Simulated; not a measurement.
# Be8C4, r2SCAN: a self-consistent calculation at fixed positions

Program: an electronic-structure code (development build), plane waves with its own PAW datasets. The cell is strained, with displaced atoms. It was generated, and needn't be a real material.

## Input

Lengths are in Å, energies in eV and positions fractional. Keys for the starting density, mixing and convergence are left out.

```yaml
crystal:
  lattice:
    - [-2.100824, 2.105601, 4.217178]
    - [2.096297, -2.146064, 4.235145]
    - [2.100811, 2.128082, -0.011247]
  atoms:
    - { symbol: Be, position: [0.125049, 0.12386, 0.526544] }
    - { symbol: Be, position: [0.122832, 0.626136, 0.995732] }
    - { symbol: Be, position: [0.615554, 0.12898, 0.002035] }
    - { symbol: Be, position: [0.615512, 0.627793, 0.510923] }
    - { symbol: Be, position: [0.382558, 0.386478, 0.506055] }
    - { symbol: Be, position: [0.357842, 0.886385, 0.987872] }
    - { symbol: Be, position: [0.87446, 0.376256, 0.992121] }
    - { symbol: Be, position: [0.87916, 0.86827, 0.515946] }
    - { symbol: C, position: [0.995675, 0.003312, 0.996819] }
    - { symbol: C, position: [0.008411, 0.491677, 0.488577] }
    - { symbol: C, position: [0.491427, 0.004215, 0.497844] }
    - { symbol: C, position: [0.492717, 0.505434, 0.991058] }
kpoints:
  mp_grid: { grid: [4, 4, 6], shift: [0.0, 0.0, 0.5] }
magnetization:
  spin_polarized: false
scf:
  occupations: { method: fermi_dirac, width: 0.0265 }
  lower_state_search: "off"
hamiltonian:
  pseudopotentials: { kind: paw }
  xc: r2scan
basis:
  ecutwfc: 500
```

## Result

- Free energy: -1756.2530 eV per cell, -146.3544 eV per atom (its zero depends on the PAW datasets)
- Energy extrapolated to zero smearing: -1756.2530 eV per cell
- Valence electrons: 32
- k-points at the start of the run: 48
- Spin: not polarised

Electrons near each atom are the smooth valence density's integral over a sphere (radii in Å: Be 1.31, C 1.06). The spheres may overlap, only waves up to 11 Å⁻¹ are summed, and the values aren't ionic charges.

| Atom | Electrons |
|---|---|
| Be 1 | 3.60 |
| Be 2 | 3.52 |
| Be 3 | 3.40 |
| Be 4 | 3.39 |
| Be 5 | 3.59 |
| Be 6 | 3.55 |
| Be 7 | 3.42 |
| Be 8 | 3.36 |
| C 9 | 4.35 |
| C 10 | 4.31 |
| C 11 | 4.31 |
| C 12 | 4.36 |

Long-wave Fourier components of the smooth valence density, as the integral over the cell of the density times exp(-iG·r), in electrons:

| h k l | d, Å | Re | Im |
|---|---|---|---|
| 0 1 0 | 4.892 | -0.03 | -0.18 |
| 1 0 0 | 4.865 | -0.01 | -0.61 |
| 1 1 0 | 4.226 | 0.14 | -0.04 |
| 0 0 1 | 2.990 | 0.02 | 0.34 |
| 1 -1 0 | 2.987 | 0.04 | 0.21 |
| 0 1 -1 | 2.568 | 0.06 | 0.04 |
| 1 0 1 | 2.554 | 0.09 | 0.01 |
| 1 2 0 | 2.554 | -0.09 | 0.02 |
| 2 1 0 | 2.542 | -0.09 | 0.14 |
| 1 0 -1 | 2.540 | 0.03 | 0.30 |
| 0 1 1 | 2.534 | 0.01 | 0.24 |
| 1 1 -1 | 2.450 | 7.81 | -0.26 |
| 0 2 0 | 2.446 | 7.97 | -0.12 |
| 2 0 0 | 2.432 | 7.89 | 0.28 |

This state isn't known to be the ground state.
